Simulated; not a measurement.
# I2F2Zn2Sb2, r2SCAN: a self-consistent calculation at fixed positions

Program: an electronic-structure code (development build), plane waves with its own PAW datasets. The cell is a known structure type with other elements put in, then strained and with its atoms displaced. It was generated, and needn't be a real material.

## Input

Lengths are in Å, energies in eV and positions fractional. Keys for the starting density, mixing and convergence are left out.

```yaml
crystal:
  lattice:
    - [4.611842, -0.003453, -0.01891]
    - [-0.003453, 4.608723, -0.01704]
    - [-0.041665, -0.037544, 10.197099]
  atoms:
    - { symbol: I, position: [0.75948, 0.753164, 0.352943] }
    - { symbol: I, position: [0.262515, 0.249286, 0.659387] }
    - { symbol: F, position: [0.251236, 0.732246, 0.50274] }
    - { symbol: F, position: [0.745703, 0.246547, 0.499993] }
    - { symbol: Zn, position: [0.247156, 0.74947, 0.991095] }
    - { symbol: Zn, position: [0.760902, 0.262173, 0.999892] }
    - { symbol: Sb, position: [0.254724, 0.239332, 0.1657] }
    - { symbol: Sb, position: [0.74605, 0.746858, 0.828019] }
kpoints:
  mp_grid: { grid: [4, 4, 2], shift: [0.5, 0.0, 0.5] }
magnetization:
  spin_polarized: false
scf:
  occupations: { method: gaussian, width: 0.0311 }
  lower_state_search: "off"
hamiltonian:
  pseudopotentials: { kind: paw }
  xc: r2scan
basis:
  ecutwfc: 500
```

## Result

- Free energy: -36318.9797 eV per cell, -4539.8725 eV per atom (its zero depends on the PAW datasets)
- Energy extrapolated to zero smearing: -36318.9780 eV per cell
- Valence electrons: 102
- k-points at the start of the run: 16
- Spin: not polarised

Electrons near each atom are the smooth valence density's integral over a sphere (radii in Å: I 1.40, F 0.96, Zn 1.40, Sb 1.40). The spheres may overlap, only waves up to 11 Å⁻¹ are summed, and the values aren't ionic charges.

| Atom | Electrons |
|---|---|
| I 1 | 14.75 |
| I 2 | 14.77 |
| F 3 | 6.57 |
| F 4 | 6.57 |
| Zn 5 | 11.00 |
| Zn 6 | 11.00 |
| Sb 7 | 12.85 |
| Sb 8 | 12.86 |

Long-wave Fourier components of the smooth valence density, as its integral over the cell times exp(-iG·r), in electrons:

| h k l | d, Å | Re | Im |
|---|---|---|---|
| 0 0 1 | 10.197 | 4.53 | 1.75 |
| 0 0 2 | 5.098 | 11.5 | 1.19 |
| 1 0 0 | 4.612 | -0.24 | -0.03 |
| 0 1 0 | 4.609 | -0.51 | -0.01 |
| 1 0 -1 | 4.215 | -1.26 | 0.21 |
| 0 1 -1 | 4.211 | -1.02 | -0.11 |
| 1 0 1 | 4.189 | 2.96 | -2.55 |
| 0 1 1 | 4.188 | 0.77 | -2.09 |
| 1 0 -2 | 3.434 | 37.5 | -0.50 |
| 0 1 -2 | 3.432 | 36.6 | 1.44 |
| 0 1 2 | 3.406 | -39.5 | 0.30 |
| 1 0 2 | 3.406 | -35.3 | 2.44 |
| 0 0 3 | 3.399 | 8.03 | -1.80 |
| 1 -1 0 | 3.262 | 11.2 | -1.72 |

This state isn't known to be the ground state.
